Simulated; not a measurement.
# CoF3, r2SCAN: a self-consistent calculation at fixed positions

Program: an electronic-structure code (development build), plane waves with its own PAW datasets. The cell is a known structure type with other elements put in, at an estimated volume. It was generated, and needn't be a real material.

## Input

Lengths are in Å, energies in eV and positions fractional. Keys for the starting density, mixing and convergence are left out.

```yaml
crystal:
  lattice:
    - [3.77268605, 0.0, 0.0]
    - [0.0, 3.77268605, 0.0]
    - [0.0, 0.0, 3.77268605]
  atoms:
    - { symbol: Co, position: [0.0, 0.0, 0.0], spin: 3.0 }
    - { symbol: F, position: [0.5, 0.0, 0.0] }
    - { symbol: F, position: [0.0, 0.5, 0.0] }
    - { symbol: F, position: [0.0, 0.0, 0.5] }
kpoints:
  mp_grid: { grid: [5, 5, 5], shift: [0.0, 0.0, 0.0] }
magnetization:
  spin_polarized: true
scf:
  occupations: { method: fermi_dirac }
hamiltonian:
  pseudopotentials: { kind: paw }
  xc: r2scan
basis:
  ecutwfc: 500
```

## Result

- Free energy: -7560.3693 eV per cell, -1890.0923 eV per atom (its zero depends on the PAW datasets)
- Energy extrapolated to zero smearing: -7560.3354 eV per cell
- Valence electrons: 38
- k-points at the start of the run: 63 (the crystal's symmetry wasn't imposed)
- Spin: collinear
- Total spin moment of the cell: about 4.0 μB

Electrons near each atom are the smooth valence density's integral over a sphere (radii in Å: Co 1.39, F 0.96). The spheres may overlap, only waves up to 11 Å⁻¹ are summed, and the values aren't ionic charges. The spin moments are the program's own, from other spheres that don't overlap.

| Atom | Electrons | Spin moment, μB |
|---|---|---|
| Co 1 | 17.28 | 3.13 |
| F 2 | 6.76 | 0.20 |
| F 3 | 6.76 | 0.22 |
| F 4 | 6.76 | 0.22 |

Long-wave Fourier components of the smooth valence density, as the integral over the cell of the density times exp(-iG·r), in electrons:

| h k l | d, Å | Re | Im |
|---|---|---|---|
| 0 0 1 | 3.773 | 19.4 | 0.00 |
| 0 1 0 | 3.773 | 19.4 | 0.00 |
| 1 0 0 | 3.773 | 19.4 | 0.00 |
| 0 1 1 | 2.668 | 6.31 | 0.00 |
| 0 1 -1 | 2.668 | 6.40 | 0.00 |
| 1 0 1 | 2.668 | 6.35 | 0.00 |
| 1 0 -1 | 2.668 | 6.35 | 0.00 |
| 1 1 0 | 2.668 | 6.35 | 0.00 |
| 1 -1 0 | 2.668 | 6.35 | 0.00 |
| 1 1 1 | 2.178 | -2.96 | 0.00 |
| 1 1 -1 | 2.178 | -2.91 | 0.00 |
| 1 -1 1 | 2.178 | -2.91 | 0.00 |
| 1 -1 -1 | 2.178 | -2.96 | 0.00 |
| 0 0 2 | 1.886 | 20.3 | 0.00 |

This state isn't known to be the ground state.
